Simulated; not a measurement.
# Si2Tb, r2SCAN: a self-consistent calculation at fixed positions

Program: an electronic-structure code (development build), plane waves with its own PAW datasets. The cell is strained, with displaced atoms. It was generated, and needn't be a real material.

## Input

Lengths are in Å, energies in eV and positions fractional. Keys for the starting density, mixing and convergence are left out.

```yaml
crystal:
  lattice:
    - [3.969292, -0.060838, 0.033054]
    - [-2.037334, 3.37076, -0.002076]
    - [0.035623, 0.017984, 4.311142]
  atoms:
    - { symbol: Si, position: [0.347639, 0.6677, 0.522586] }
    - { symbol: Si, position: [0.676312, 0.344421, 0.506631] }
    - { symbol: Tb, position: [0.977015, 0.006869, 0.025443] }
kpoints:
  mp_grid: { grid: [5, 5, 4], shift: [0.0, 0.5, 0.0] }
magnetization:
  spin_polarized: false
scf:
  occupations: { method: fermi_dirac }
  lower_state_search: standard
hamiltonian:
  pseudopotentials: { kind: paw }
  xc: r2scan
basis:
  ecutwfc: 500
```

## Result

- Free energy: -11231.1519 eV per cell, -3743.7173 eV per atom (its zero depends on the PAW datasets)
- Energy extrapolated to zero smearing: -11231.0941 eV per cell
- Valence electrons: 27
- k-points at the start of the run: 51
- Spin: not polarised

Electrons near each atom are the smooth valence density's integral over a sphere (radii in Å: Si 1.40, Tb 1.40). The spheres may overlap, only waves up to 11 Å⁻¹ are summed, and the values aren't ionic charges.

| Atom | Electrons |
|---|---|
| Si 1 | 3.79 |
| Si 2 | 3.79 |
| Tb 3 | 16.87 |

Long-wave Fourier components of the smooth valence density, as its integral over the cell times exp(-iG·r), in electrons:

| h k l | d, Å | Re | Im |
|---|---|---|---|
| 0 0 1 | 4.311 | 9.97 | -1.92 |
| 1 -1 0 | 3.459 | 11.2 | 2.47 |
| 1 0 0 | 3.365 | 10.9 | 1.95 |
| 0 1 0 | 3.339 | 11.0 | -0.48 |
| 1 -1 1 | 2.711 | 11.3 | 0.21 |
| 1 -1 -1 | 2.684 | 10.7 | 3.64 |
| 1 0 1 | 2.677 | 11.4 | -0.31 |
| 0 1 1 | 2.651 | 10.9 | -2.20 |
| 1 0 -1 | 2.629 | 10.5 | 3.11 |
| 0 1 -1 | 2.628 | 11.1 | 1.25 |
| 0 0 2 | 2.155 | 8.26 | -2.69 |
| 2 -1 0 | 1.984 | 7.20 | 2.48 |
| 1 -2 0 | 1.968 | 7.28 | 1.72 |
| 1 1 0 | 1.916 | 7.05 | 0.74 |

This state isn't known to be the ground state.
